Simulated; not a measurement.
# Co2Cs2S4, PBE +U: a self-consistent calculation at fixed positions

Program: an electronic-structure code (development build), plane waves with its own PAW datasets. The cell is a known structure type with other elements put in, at an estimated volume. It was generated, and needn't be a real material.

## Input

Lengths are in Å, energies in eV and positions fractional. Keys for the starting density, mixing and convergence are left out.

```yaml
crystal:
  lattice:
    - [3.64946559, 5.82296861, 0.0]
    - [3.64946559, -5.82296861, 0.0]
    - [2.1893909, 0.0, -5.10824133]
  atoms:
    - { symbol: Co, position: [0.99668, 0.00332, 0.75], spin: 3.0 }
    - { symbol: Co, position: [0.00332, 0.99668, 0.25], spin: -3.0 }
    - { symbol: Cs, position: [0.3572, 0.6428, 0.75] }
    - { symbol: Cs, position: [0.6428, 0.3572, 0.25] }
    - { symbol: S, position: [0.3058, 0.0862, 0.8932] }
    - { symbol: S, position: [0.9138, 0.6942, 0.6068] }
    - { symbol: S, position: [0.6942, 0.9138, 0.1068] }
    - { symbol: S, position: [0.0862, 0.3058, 0.3932] }
kpoints:
  mp_grid: { grid: [3, 3, 4], shift: [0.5, 0.5, 0.5] }
magnetization:
  spin_polarized: true
  magnetic_field: 8.09
scf:
  occupations: { method: fermi_dirac }
hamiltonian:
  pseudopotentials: { kind: paw }
  xc: pbe
  hubbard:
    projectors: all-electron-ortho-atomic
    sites: [{ species: Co, l: d, u_eff: 3.23 }]
basis:
  ecutwfc: 420
```

## Result

- Free energy: -25203.4022 eV per cell, -3150.4253 eV per atom (its zero depends on the PAW datasets)
- Energy extrapolated to zero smearing: -25203.3799 eV per cell
- Valence electrons: 76
- k-points at the start of the run: 12
- Spin: collinear
- Total spin moment of the cell: about 0.0 μB

Electrons near each atom are the smooth valence density's integral over a sphere (radii in Å: Co 1.39, Cs 1.40, S 1.32). The spheres may overlap, only waves up to 11 Å⁻¹ are summed, and the values aren't ionic charges. The spin moments are the program's own, from other spheres that don't overlap.

| Atom | Electrons | Spin moment, μB |
|---|---|---|
| Co 1 | 16.54 | 2.33 |
| Co 2 | 16.54 | -2.33 |
| Cs 3 | 6.69 | 0.00 |
| Cs 4 | 6.69 | 0.00 |
| S 5 | 5.29 | 0.00 |
| S 6 | 5.29 | 0.00 |
| S 7 | 5.29 | 0.00 |
| S 8 | 5.29 | 0.00 |

Long-wave Fourier components of the smooth valence density, as its integral over the cell times exp(-iG·r), in electrons:

| h k l | d, Å | Re | Im |
|---|---|---|---|
| 1 -1 0 | 5.823 | 31.7 | 0.00 |
| 1 0 0 | 5.813 | 27.7 | 0.00 |
| 0 1 0 | 5.813 | 27.7 | 0.00 |
| 0 1 1 | 4.718 | -2.08 | 0.00 |
| 1 0 1 | 4.718 | 2.08 | 0.00 |
| 1 -1 1 | 3.840 | -0.81 | 0.00 |
| 1 -1 -1 | 3.840 | 0.81 | 0.00 |
| 2 -1 0 | 3.360 | 30.7 | 0.00 |
| 1 -2 0 | 3.360 | 30.7 | 0.00 |
| 1 1 0 | 3.354 | 24.0 | 0.00 |
| 0 1 -1 | 3.317 | 12.6 | 0.00 |
| 1 0 -1 | 3.317 | -12.6 | 0.00 |
| 2 -1 1 | 3.102 | -3.98 | 0.00 |
| 1 -2 -1 | 3.102 | 3.98 | 0.00 |

This state isn't known to be the ground state.
